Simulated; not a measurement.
# Pb4Mg4Ba2, r2SCAN: a self-consistent calculation at fixed positions

Program: an electronic-structure code (development build), plane waves with its own PAW datasets. The cell matches entry 7222660 of the Crystallography Open Database, at 1.044 times its volume per atom.

## Input

Lengths are in Å, energies in eV and positions fractional. Keys for the starting density, mixing and convergence are left out.

```yaml
crystal:
  lattice:
    - [5.071995, 0.0, 0.0]
    - [0.0, 5.071995, 0.0]
    - [0.0, 0.0, 12.284371]
  atoms:
    - { symbol: Pb, position: [0.0, 0.5, 0.867] }
    - { symbol: Pb, position: [0.5, 0.0, 0.133] }
    - { symbol: Mg, position: [0.0, 0.0, 0.0] }
    - { symbol: Mg, position: [0.5, 0.5, 0.0] }
    - { symbol: Mg, position: [0.0, 0.5, 0.631] }
    - { symbol: Mg, position: [0.5, 0.0, 0.369] }
    - { symbol: Ba, position: [0.0, 0.5, 0.253] }
    - { symbol: Ba, position: [0.5, 0.0, 0.747] }
    - { symbol: Pb, position: [0.0, 0.0, 0.5] }
    - { symbol: Pb, position: [0.5, 0.5, 0.5] }
kpoints:
  mp_grid: { grid: [4, 4, 2], shift: [0.5, 0.5, 0.0] }
magnetization:
  spin_polarized: false
scf:
  occupations: { method: fermi_dirac }
  lower_state_search: "off"
hamiltonian:
  pseudopotentials: { kind: paw }
  xc: r2scan
basis:
  ecutwfc: 500
```

## Result

- Free energy: -67323.0484 eV per cell, -6732.3048 eV per atom (its zero depends on the PAW datasets)
- Energy extrapolated to zero smearing: -67322.9835 eV per cell
- Valence electrons: 116
- k-points at the start of the run: 6
- Spin: not polarised

Electrons near each atom are the smooth valence density's integral over a sphere (radii in Å: Pb 1.40, Mg 1.40, Ba 1.40). The spheres may overlap, only waves up to 11 Å⁻¹ are summed, and the values aren't ionic charges.

| Atom | Electrons |
|---|---|
| Pb 1 | 12.19 |
| Pb 2 | 12.19 |
| Mg 3 | 8.80 |
| Mg 4 | 8.80 |
| Mg 5 | 8.88 |
| Mg 6 | 8.88 |
| Ba 7 | 7.31 |
| Ba 8 | 7.31 |
| Pb 9 | 12.11 |
| Pb 10 | 12.11 |

Long-wave Fourier components of the smooth valence density, as its integral over the cell times exp(-iG·r), in electrons:

| h k l | d, Å | Re | Im |
|---|---|---|---|
| 0 0 1 | 12.284 | -2.93 | 0.00 |
| 0 0 2 | 6.142 | 23.1 | 0.00 |
| 0 1 1 | 4.688 | 0.00 | -16.1 |
| 0 1 -1 | 4.688 | 0.00 | 16.1 |
| 1 0 1 | 4.688 | 0.00 | 16.1 |
| 1 0 -1 | 4.688 | 0.00 | -16.1 |
| 0 0 3 | 4.095 | -6.36 | 0.00 |
| 0 1 2 | 3.911 | 0.00 | -3.75 |
| 0 1 -2 | 3.911 | 0.00 | 3.75 |
| 1 0 2 | 3.911 | 0.00 | 3.75 |
| 1 0 -2 | 3.911 | 0.00 | -3.75 |
| 1 1 0 | 3.586 | -8.84 | 0.00 |
| 1 -1 0 | 3.586 | -8.84 | 0.00 |
| 1 1 1 | 3.443 | -3.44 | 0.00 |

This state isn't known to be the ground state.
